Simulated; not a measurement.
# Sc2Si2Pr2, a composed functional: a self-consistent calculation at fixed positions

Program: an electronic-structure code (development build), plane waves with its own PAW datasets. The cell is a known structure type with other elements put in, at an estimated volume. It was generated, and needn't be a real material.

## Input

Lengths are in Å, energies in eV and positions fractional. Keys for the starting density, mixing and convergence are left out.

```yaml
crystal:
  lattice:
    - [0.0, 4.337887, 0.0]
    - [4.337887, 0.0, 0.0]
    - [2.168943, 2.168943, -7.931553]
  atoms:
    - { symbol: Sc, position: [0.5, 0.0, 0.0] }
    - { symbol: Sc, position: [0.0, 0.5, 0.0] }
    - { symbol: Si, position: [0.12, 0.12, 0.76] }
    - { symbol: Si, position: [0.88, 0.88, 0.24] }
    - { symbol: Pr, position: [0.3249, 0.3249, 0.3502] }
    - { symbol: Pr, position: [0.6751, 0.6751, 0.6498] }
kpoints:
  mp_grid: { grid: [4, 4, 3], shift: [0.5, 0.5, 0.5] }
magnetization:
  spin_polarized: false
scf:
  occupations: { method: fermi_dirac }
  lower_state_search: standard
hamiltonian:
  pseudopotentials: { kind: paw }
  xc: { exchange: r2scan, correlation: pbe }
basis:
  ecutwfc: 500
```

## Result

- Free energy: -19455.9761 eV per cell, -3242.6627 eV per atom (its zero depends on the PAW datasets)
- Energy extrapolated to zero smearing: -19455.5880 eV per cell
- Valence electrons: 56
- k-points at the start of the run: 16
- Spin: not polarised

Electrons near each atom are the smooth valence density's integral over a sphere (radii in Å: Sc 1.40, Si 1.40, Pr 1.40). The spheres may overlap, only waves up to 11 Å⁻¹ are summed, and the values aren't ionic charges.

| Atom | Electrons |
|---|---|
| Sc 1 | 9.49 |
| Sc 2 | 9.49 |
| Si 3 | 3.34 |
| Si 4 | 3.34 |
| Pr 5 | 10.34 |
| Pr 6 | 10.34 |

Long-wave Fourier components of the smooth valence density, as its integral over the cell times exp(-iG·r), in electrons:

| h k l | d, Å | Re | Im |
|---|---|---|---|
| 0 0 1 | 7.932 | 7.10 | 0.00 |
| 0 1 1 | 4.184 | -4.15 | 0.00 |
| 1 0 1 | 4.184 | -4.15 | 0.00 |
| 0 1 0 | 4.184 | -4.17 | 0.00 |
| 1 0 0 | 4.184 | -4.17 | 0.00 |
| 0 0 2 | 3.966 | 6.55 | 0.00 |
| 0 1 -1 | 3.354 | 10.7 | 0.00 |
| 1 0 -1 | 3.354 | 10.7 | 0.00 |
| 0 1 2 | 3.354 | 10.6 | 0.00 |
| 1 0 2 | 3.354 | 10.6 | 0.00 |
| 1 1 1 | 3.067 | 1.14 | 0.00 |
| 1 -1 0 | 3.067 | 1.13 | 0.00 |
| 1 1 0 | 2.861 | -17.9 | 0.00 |
| 1 -1 1 | 2.861 | -17.9 | 0.00 |

This state isn't known to be the ground state.
